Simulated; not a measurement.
# Te4Se2La2, PBE: a self-consistent calculation at fixed positions

Program: an electronic-structure code (development build), plane waves with its own PAW datasets. The cell is strained, with displaced atoms. It was generated, and needn't be a real material.

## Input

Lengths are in Å, energies in eV and positions fractional. Keys for the starting density, mixing and convergence are left out.

```yaml
crystal:
  lattice:
    - [4.388426, 0.015564, 0.018723]
    - [2.148196, -12.575108, 0.008717]
    - [-0.018775, -0.000219, -4.292535]
  atoms:
    - { symbol: Te, position: [0.923463, 0.13095, 0.743998] }
    - { symbol: Te, position: [0.063913, 0.855994, 0.262201] }
    - { symbol: Te, position: [0.559049, 0.854735, 0.754167] }
    - { symbol: Te, position: [0.40539, 0.150079, 0.244306] }
    - { symbol: Se, position: [0.262286, 0.39721, 0.750454] }
    - { symbol: Se, position: [0.713234, 0.605268, 0.236676] }
    - { symbol: La, position: [0.151178, 0.643819, 0.72525] }
    - { symbol: La, position: [0.816706, 0.351077, 0.25661] }
kpoints:
  mp_grid: { grid: [4, 2, 4], shift: [0.5, 0.5, 0.0] }
magnetization:
  spin_polarized: false
scf:
  occupations: { method: fermi_dirac }
  lower_state_search: "off"
hamiltonian:
  pseudopotentials: { kind: paw }
  xc: pbe
basis:
  ecutwfc: 420
```

## Result

- Free energy: -51367.7833 eV per cell, -6420.9729 eV per atom (its zero depends on the PAW datasets)
- Energy extrapolated to zero smearing: -51367.7498 eV per cell
- Valence electrons: 118
- k-points at the start of the run: 16
- Spin: not polarised

Electrons near each atom are the smooth valence density's integral over a sphere (radii in Å: Te 1.40, Se 1.40, La 1.40). The spheres may overlap, only waves up to 11 Å⁻¹ are summed, and the values aren't ionic charges.

| Atom | Electrons |
|---|---|
| Te 1 | 14.02 |
| Te 2 | 14.04 |
| Te 3 | 14.04 |
| Te 4 | 14.06 |
| Se 5 | 15.09 |
| Se 6 | 15.09 |
| La 7 | 8.17 |
| La 8 | 8.15 |

Long-wave Fourier components of the smooth valence density, as the integral over the cell of the density times exp(-iG·r), in electrons:

| h k l | d, Å | Re | Im |
|---|---|---|---|
| 0 1 0 | 12.583 | 1.31 | 0.54 |
| 0 2 0 | 6.291 | -8.97 | -0.39 |
| 1 0 0 | 4.328 | 2.87 | -1.18 |
| 1 1 0 | 4.318 | -7.47 | -0.61 |
| 0 0 1 | 4.292 | -0.76 | -0.01 |
| 0 3 0 | 4.194 | -20.6 | -1.12 |
| 0 1 1 | 4.063 | 4.57 | 0.37 |
| 0 1 -1 | 4.062 | -5.71 | -1.12 |
| 1 -1 0 | 3.900 | 9.21 | 0.11 |
| 1 2 0 | 3.877 | 14.0 | 0.36 |
| 0 2 1 | 3.546 | -12.5 | 2.17 |
| 0 2 -1 | 3.546 | 13.6 | -3.89 |
| 1 -2 0 | 3.319 | -14.0 | 0.80 |
| 1 3 0 | 3.296 | -12.9 | -1.04 |

This state isn't known to be the ground state.
